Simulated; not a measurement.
# O8Mg2Na4Si2, PBE: a self-consistent calculation at fixed positions

Program: an electronic-structure code (development build), plane waves with its own PAW datasets. The cell is a slab in vacuum. It was generated, and needn't be a real material.

## Input

Lengths are in Å, energies in eV and positions fractional. Keys for the starting density, mixing and convergence are left out.

```yaml
crystal:
  lattice:
    - [5.118167, 0.0, 0.0]
    - [0.059925, 6.817421, 0.0]
    - [0.0, 0.0, 22.58487043]
  atoms:
    - { symbol: O, position: [0.423591, 0.713698, 0.52311] }
    - { symbol: O, position: [0.935879, 0.211597, 0.47632412] }
    - { symbol: O, position: [0.318562, 0.260393, 0.54997555] }
    - { symbol: O, position: [0.805011, 0.769613, 0.44650053] }
    - { symbol: Mg, position: [0.984761, 0.013785, 0.42009229] }
    - { symbol: Mg, position: [0.497428, 0.482734, 0.57280335] }
    - { symbol: O, position: [0.377555, 0.938317, 0.43258404] }
    - { symbol: O, position: [0.832733, 0.431445, 0.56457095] }
    - { symbol: O, position: [0.431298, 0.563037, 0.42173862] }
    - { symbol: O, position: [0.910878, 0.056101, 0.57990771] }
    - { symbol: Na, position: [0.015747, 0.479665, 0.42580909] }
    - { symbol: Na, position: [0.49081, 0.986329, 0.56853285] }
    - { symbol: Na, position: [0.99339, 0.754463, 0.53700864] }
    - { symbol: Na, position: [0.476719, 0.267346, 0.4587045] }
    - { symbol: Si, position: [0.994338, 0.245134, 0.54337237] }
    - { symbol: Si, position: [0.483015, 0.754404, 0.45305091] }
kpoints:
  mp_grid: { grid: [4, 3, 1], shift: [0.0, 0.5, 0.0] }
magnetization:
  spin_polarized: false
scf:
  occupations: { method: fermi_dirac }
hamiltonian:
  pseudopotentials: { kind: paw }
  xc: pbe
basis:
  ecutwfc: 420
efield:
  axis: 3
  dipole_correction: true
```

## Result

- Free energy: -15616.7338 eV per cell, -976.0459 eV per atom (its zero depends on the PAW datasets)
- Energy extrapolated to zero smearing: -15616.7334 eV per cell
- Valence electrons: 112
- k-points at the start of the run: 7
- Spin: not polarised

Electrons near each atom are the smooth valence density's integral over a sphere (radii in Å: O 0.95, Mg 1.40, Na 1.40, Si 1.40). The spheres may overlap, only waves up to 11 Å⁻¹ are summed, and the values aren't ionic charges.

| Atom | Electrons |
|---|---|
| O 1 | 5.88 |
| O 2 | 5.94 |
| O 3 | 5.88 |
| O 4 | 5.83 |
| Mg 5 | 9.47 |
| Mg 6 | 10.17 |
| O 7 | 5.98 |
| O 8 | 5.92 |
| O 9 | 5.90 |
| O 10 | 5.82 |
| Na 11 | 8.49 |
| Na 12 | 8.60 |
| Na 13 | 8.49 |
| Na 14 | 8.52 |
| Si 15 | 7.88 |
| Si 16 | 8.84 |

Long-wave Fourier components of the smooth valence density, as its integral over the cell times exp(-iG·r), in electrons:

| h k l | d, Å | Re | Im |
|---|---|---|---|
| 0 0 1 | 22.585 | -103 | -1.14 |
| 0 0 2 | 11.292 | 78.9 | 1.71 |
| 0 0 3 | 7.528 | -44.9 | -1.35 |
| 0 1 0 | 6.817 | 0.17 | -1.92 |
| 0 1 1 | 6.527 | 3.14 | 1.29 |
| 0 1 -1 | 6.527 | -3.18 | 2.13 |
| 0 1 2 | 5.836 | -5.41 | -0.12 |
| 0 1 -2 | 5.836 | 4.64 | -2.13 |
| 0 0 4 | 5.646 | 8.76 | 0.08 |
| 1 0 0 | 5.118 | -1.89 | -0.07 |
| 0 1 3 | 5.053 | 5.56 | -1.52 |
| 0 1 -3 | 5.053 | -3.92 | 2.09 |
| 1 0 1 | 4.991 | -0.46 | -4.14 |
| 1 0 -1 | 4.991 | 4.33 | 4.52 |

This state isn't known to be the ground state.
